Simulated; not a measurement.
# S4Rb4Mn2, PBE: a self-consistent calculation at fixed positions

Program: an electronic-structure code (development build), plane waves with its own PAW datasets. The cell is strained, with displaced atoms. It was generated, and needn't be a real material.

## Input

Lengths are in Å, energies in eV and positions fractional. Keys for the starting density, mixing and convergence are left out.

```yaml
crystal:
  lattice:
    - [0.026255, -0.005936, 6.174207]
    - [7.005835, -0.013039, 0.029691]
    - [3.477756, 6.431783, -3.078453]
  atoms:
    - { symbol: S, position: [0.892246, 0.259228, 0.766773] }
    - { symbol: S, position: [0.103823, 0.747616, 0.215789] }
    - { symbol: S, position: [0.592505, 0.100807, 0.181479] }
    - { symbol: S, position: [0.359807, 0.943606, 0.785675] }
    - { symbol: Rb, position: [0.130063, 0.225256, 0.308636] }
    - { symbol: Rb, position: [0.820163, 0.819637, 0.703972] }
    - { symbol: Rb, position: [0.343964, 0.532374, 0.684418] }
    - { symbol: Rb, position: [0.62249, 0.500462, 0.283685] }
    - { symbol: Mn, position: [0.246712, 0.035115, 0.99347] }
    - { symbol: Mn, position: [0.749942, 0.993217, 0.005113] }
kpoints:
  mp_grid: { grid: [3, 3, 3], shift: [0.0, 0.5, 0.0] }
magnetization:
  spin_polarized: false
scf:
  occupations: { method: fermi_dirac }
  lower_state_search: "off"
hamiltonian:
  pseudopotentials: { kind: paw }
  xc: pbe
basis:
  ecutwfc: 420
```

## Result

- Free energy: -24481.2398 eV per cell, -2448.1240 eV per atom (its zero depends on the PAW datasets)
- Energy extrapolated to zero smearing: -24481.0483 eV per cell
- Valence electrons: 90
- k-points at the start of the run: 14
- Spin: not polarised

Electrons near each atom are the smooth valence density's integral over a sphere (radii in Å: S 1.32, Rb 1.40, Mn 1.40). The spheres may overlap, only waves up to 11 Å⁻¹ are summed, and the values aren't ionic charges.

| Atom | Electrons |
|---|---|
| S 1 | 5.38 |
| S 2 | 5.37 |
| S 3 | 5.40 |
| S 4 | 5.34 |
| Rb 5 | 7.48 |
| Rb 6 | 7.48 |
| Rb 7 | 7.49 |
| Rb 8 | 7.49 |
| Mn 9 | 14.65 |
| Mn 10 | 14.47 |

Long-wave Fourier components of the smooth valence density, as its integral over the cell times exp(-iG·r), in electrons:

| h k l | d, Å | Re | Im |
|---|---|---|---|
| 0 0 1 | 6.435 | 23.2 | 0.31 |
| 0 1 0 | 6.163 | 25.3 | -2.74 |
| 0 1 1 | 6.144 | 24.2 | 0.70 |
| 1 0 -1 | 5.571 | -1.32 | 0.89 |
| 1 0 0 | 5.563 | -0.37 | -0.72 |
| 1 1 0 | 4.652 | 0.27 | 0.06 |
| 1 -1 -1 | 4.613 | 4.48 | -2.27 |
| 1 1 -1 | 3.777 | -1.49 | 1.41 |
| 1 1 1 | 3.763 | -4.72 | 0.27 |
| 1 -1 0 | 3.751 | 7.20 | 2.36 |
| 1 -1 -2 | 3.747 | -3.15 | -2.23 |
| 0 1 -1 | 3.665 | 32.9 | -4.52 |
| 0 1 2 | 3.653 | 30.7 | -2.05 |
| 1 0 -2 | 3.526 | -3.51 | -2.84 |

This state isn't known to be the ground state.
